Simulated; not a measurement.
# AuHgCl6Cs2, PBE: a self-consistent calculation at fixed positions

Program: an electronic-structure code (development build), plane waves with its own PAW datasets. The cell is a known structure type with other elements put in, then strained and with its atoms displaced. It was generated, and needn't be a real material.

## Input

Lengths are in Å, energies in eV and positions fractional. Keys for the starting density, mixing and convergence are left out.

```yaml
crystal:
  lattice:
    - [0.000488, 7.159647, 0.008296]
    - [7.28108, 0.000488, 0.026387]
    - [3.62148, 3.573999, -5.276294]
  atoms:
    - { symbol: Au, position: [0.025513, 0.01226, 0.945421] }
    - { symbol: Hg, position: [0.454702, 0.530534, 0.003656] }
    - { symbol: Cl, position: [0.23781, 0.278017, 0.444291] }
    - { symbol: Cl, position: [0.74501, 0.701841, 0.591586] }
    - { symbol: Cs, position: [0.751135, 0.213382, 0.498332] }
    - { symbol: Cs, position: [0.245503, 0.753957, 0.485427] }
    - { symbol: Cl, position: [0.207068, 0.24814, 0.001524] }
    - { symbol: Cl, position: [0.206668, 0.831976, 0.966336] }
    - { symbol: Cl, position: [0.754102, 0.739049, 0.051869] }
    - { symbol: Cl, position: [0.784025, 0.198555, 0.998328] }
kpoints:
  mp_grid: { grid: [3, 3, 4], shift: [0.0, 0.0, 0.0] }
magnetization:
  spin_polarized: false
scf:
  occupations: { method: fermi_dirac }
  lower_state_search: "off"
hamiltonian:
  pseudopotentials: { kind: paw }
  xc: pbe
basis:
  ecutwfc: 420
```

## Result

- Free energy: -44787.6975 eV per cell, -4478.7697 eV per atom (its zero depends on the PAW datasets)
- Energy extrapolated to zero smearing: -44787.6507 eV per cell
- Valence electrons: 99
- k-points at the start of the run: 19
- Spin: not polarised

Electrons near each atom are the smooth valence density's integral over a sphere (radii in Å: Au 1.40, Hg 1.40, Cl 1.28, Cs 1.40). The spheres may overlap, only waves up to 11 Å⁻¹ are summed, and the values aren't ionic charges.

| Atom | Electrons |
|---|---|
| Au 1 | 18.80 |
| Hg 2 | 18.67 |
| Cl 3 | 6.29 |
| Cl 4 | 6.30 |
| Cs 5 | 6.70 |
| Cs 6 | 6.69 |
| Cl 7 | 6.25 |
| Cl 8 | 7.17 |
| Cl 9 | 6.30 |
| Cl 10 | 6.38 |

Long-wave Fourier components of the smooth valence density, as its integral over the cell times exp(-iG·r), in electrons:

| h k l | d, Å | Re | Im |
|---|---|---|---|
| 0 1 0 | 6.020 | 2.67 | 1.52 |
| 0 1 1 | 5.979 | 0.40 | 7.77 |
| 1 0 0 | 5.937 | 4.65 | -7.10 |
| 1 0 1 | 5.924 | 0.65 | -0.82 |
| 0 0 1 | 5.293 | 31.9 | 4.87 |
| 1 1 1 | 5.105 | 31.7 | 1.49 |
| 1 -1 0 | 5.105 | 31.8 | 7.11 |
| 1 1 0 | 3.687 | 27.0 | -3.95 |
| 1 -1 1 | 3.681 | 29.7 | 7.94 |
| 1 -1 -1 | 3.668 | 25.4 | 1.30 |
| 1 1 2 | 3.662 | 28.7 | 11.8 |
| 0 2 1 | 3.640 | 27.6 | 0.33 |
| 2 0 1 | 3.580 | 25.9 | 6.36 |
| 0 1 -1 | 3.185 | 4.35 | -2.98 |

This state isn't known to be the ground state.
